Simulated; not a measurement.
# Sr2InTaO6, HSE06: a self-consistent calculation at fixed positions

Program: an electronic-structure code (development build), plane waves with its own PAW datasets. The cell is strained, with displaced atoms. It was generated, and needn't be a real material. It carries a charge of +2 e.

## Input

Lengths are in Å, energies in eV and positions fractional. Keys for the starting density, mixing and convergence are left out.

```yaml
crystal:
  lattice:
    - [0.014589, 5.674596, -0.157208]
    - [5.827883, 0.014589, 0.055799]
    - [2.881678, 2.956043, -4.171906]
  atoms:
    - { symbol: Sr, position: [0.750628, 0.263031, 0.479955] }
    - { symbol: Sr, position: [0.23735, 0.74305, 0.517783] }
    - { symbol: In, position: [0.002266, 0.989613, 0.006659] }
    - { symbol: Ta, position: [0.507204, 0.507497, 0.989317] }
    - { symbol: O, position: [0.261922, 0.254756, 0.472101] }
    - { symbol: O, position: [0.742534, 0.728853, 0.531995] }
    - { symbol: O, position: [0.280037, 0.21523, 0.009646] }
    - { symbol: O, position: [0.217052, 0.711133, 0.028026] }
    - { symbol: O, position: [0.72736, 0.782498, 0.0039] }
    - { symbol: O, position: [0.758418, 0.287859, 0.003581] }
kpoints:
  mp_grid: { grid: [2, 2, 3], shift: [0, 0, 0] }
magnetization:
  spin_polarized: false
scf:
  occupations: { method: fermi_dirac }
hamiltonian:
  pseudopotentials: { kind: paw }
  xc: hse06
total_charge: 2
basis:
  ecutwfc: 420
```

## Result

The hybrid ran on the mesh above. Its free energy and density were then corrected to a 4×4×5 mesh, by adding the change that a PBE run showed between the two meshes.

- Free energy: -26058.7672 eV per cell, -2605.8767 eV per atom (its zero depends on the PAW datasets)
- Valence electrons: 80
- k-points at the start of the run: 8
- Spin: not polarised

Electrons near each atom are the smooth valence density's integral over a sphere (radii in Å: Sr 1.40, In 1.40, Ta 1.40, O 0.95). The spheres may overlap, only waves up to 11 Å⁻¹ are summed, and the values aren't ionic charges.

| Atom | Electrons |
|---|---|
| Sr 1 | 7.91 |
| Sr 2 | 7.90 |
| In 3 | 11.79 |
| Ta 4 | 11.76 |
| O 5 | 5.60 |
| O 6 | 5.72 |
| O 7 | 5.62 |
| O 8 | 5.68 |
| O 9 | 5.63 |
| O 10 | 5.65 |

Long-wave Fourier components of the smooth valence density, as the integral over the cell of the density times exp(-iG·r), in electrons:

| h k l | d, Å | Re | Im |
|---|---|---|---|
| 0 1 0 | 4.800 | -1.40 | 1.12 |
| 1 0 1 | 4.793 | -1.07 | -0.62 |
| 0 1 1 | 4.713 | -0.89 | 0.10 |
| 1 0 0 | 4.553 | 0.28 | 0.47 |
| 0 0 1 | 4.116 | 15.8 | -1.26 |
| 1 1 1 | 4.075 | 15.1 | 0.24 |
| 1 -1 0 | 4.051 | 14.9 | -3.18 |
| 1 -1 1 | 2.966 | 13.4 | 0.45 |
| 1 1 2 | 2.934 | 13.6 | 0.12 |
| 0 2 1 | 2.913 | 15.0 | 1.99 |
| 1 1 0 | 2.859 | 12.6 | 0.43 |
| 2 0 1 | 2.834 | 13.7 | -0.04 |
| 1 -1 -1 | 2.814 | 12.5 | -1.20 |
| 1 0 2 | 2.525 | 0.63 | -1.04 |

This state isn't known to be the ground state.
